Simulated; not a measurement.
# Au4Ti2P4, PBE: a self-consistent calculation at fixed positions

Program: an electronic-structure code (development build), plane waves with its own PAW datasets. The cell is a known structure type with other elements put in, then strained and with its atoms displaced. It was generated, and needn't be a real material.

## Input

Lengths are in Å, energies in eV and positions fractional. Keys for the starting density, mixing and convergence are left out.

```yaml
crystal:
  lattice:
    - [3.107957, -0.011685, 0.044012]
    - [1.574507, -5.3714, 0.068211]
    - [-0.15256, 0.091166, -10.6552]
  atoms:
    - { symbol: Au, position: [0.250195, 0.592686, 0.730844] }
    - { symbol: Au, position: [0.819786, 0.461168, 0.235639] }
    - { symbol: Au, position: [0.03223, 0.008802, 0.00051] }
    - { symbol: Au, position: [0.998952, 0.005672, 0.494311] }
    - { symbol: Ti, position: [0.464523, 0.02518, 0.741649] }
    - { symbol: Ti, position: [0.549751, 0.957378, 0.254212] }
    - { symbol: P, position: [0.113326, 0.630332, 0.969737] }
    - { symbol: P, position: [0.857003, 0.358955, 0.44063] }
    - { symbol: P, position: [0.848045, 0.373342, 0.059332] }
    - { symbol: P, position: [0.19718, 0.598128, 0.526799] }
kpoints:
  mp_grid: { grid: [6, 4, 2], shift: [0.5, 0.5, 0.5] }
magnetization:
  spin_polarized: false
scf:
  occupations: { method: fermi_dirac }
  lower_state_search: "off"
hamiltonian:
  pseudopotentials: { kind: paw }
  xc: pbe
basis:
  ecutwfc: 420
```

## Result

- Free energy: -60613.1951 eV per cell, -6061.3195 eV per atom (its zero depends on the PAW datasets)
- Energy extrapolated to zero smearing: -60613.0506 eV per cell
- Valence electrons: 120
- k-points at the start of the run: 24
- Spin: not polarised

Electrons near each atom are the smooth valence density's integral over a sphere (radii in Å: Au 1.40, Ti 1.40, P 1.39). The spheres may overlap, only waves up to 11 Å⁻¹ are summed, and the values aren't ionic charges.

| Atom | Electrons |
|---|---|
| Au 1 | 18.08 |
| Au 2 | 18.54 |
| Au 3 | 18.49 |
| Au 4 | 18.46 |
| Ti 5 | 10.56 |
| Ti 6 | 10.60 |
| P 7 | 5.29 |
| P 8 | 5.96 |
| P 9 | 6.61 |
| P 10 | 5.47 |

Long-wave Fourier components of the smooth valence density, as its integral over the cell times exp(-iG·r), in electrons:

| h k l | d, Å | Re | Im |
|---|---|---|---|
| 0 0 1 | 10.651 | -1.44 | -2.48 |
| 0 1 0 | 5.365 | 12.2 | 3.94 |
| 0 0 2 | 5.325 | -7.09 | -6.06 |
| 0 1 -1 | 4.824 | 10.4 | -3.44 |
| 0 1 1 | 4.759 | -11.0 | 1.47 |
| 0 1 -2 | 3.812 | 28.5 | -11.9 |
| 0 1 2 | 3.748 | 30.0 | -0.23 |
| 0 0 3 | 3.550 | 3.12 | -2.94 |
| 1 1 0 | 2.990 | 14.0 | -5.23 |
| 0 1 -3 | 2.984 | -0.68 | 5.52 |
| 1 0 0 | 2.979 | 18.2 | -2.69 |
| 0 1 3 | 2.938 | 3.83 | 0.51 |
| 1 1 -1 | 2.903 | 20.1 | -12.5 |
| 1 0 -1 | 2.885 | -25.0 | 6.24 |

This state isn't known to be the ground state.
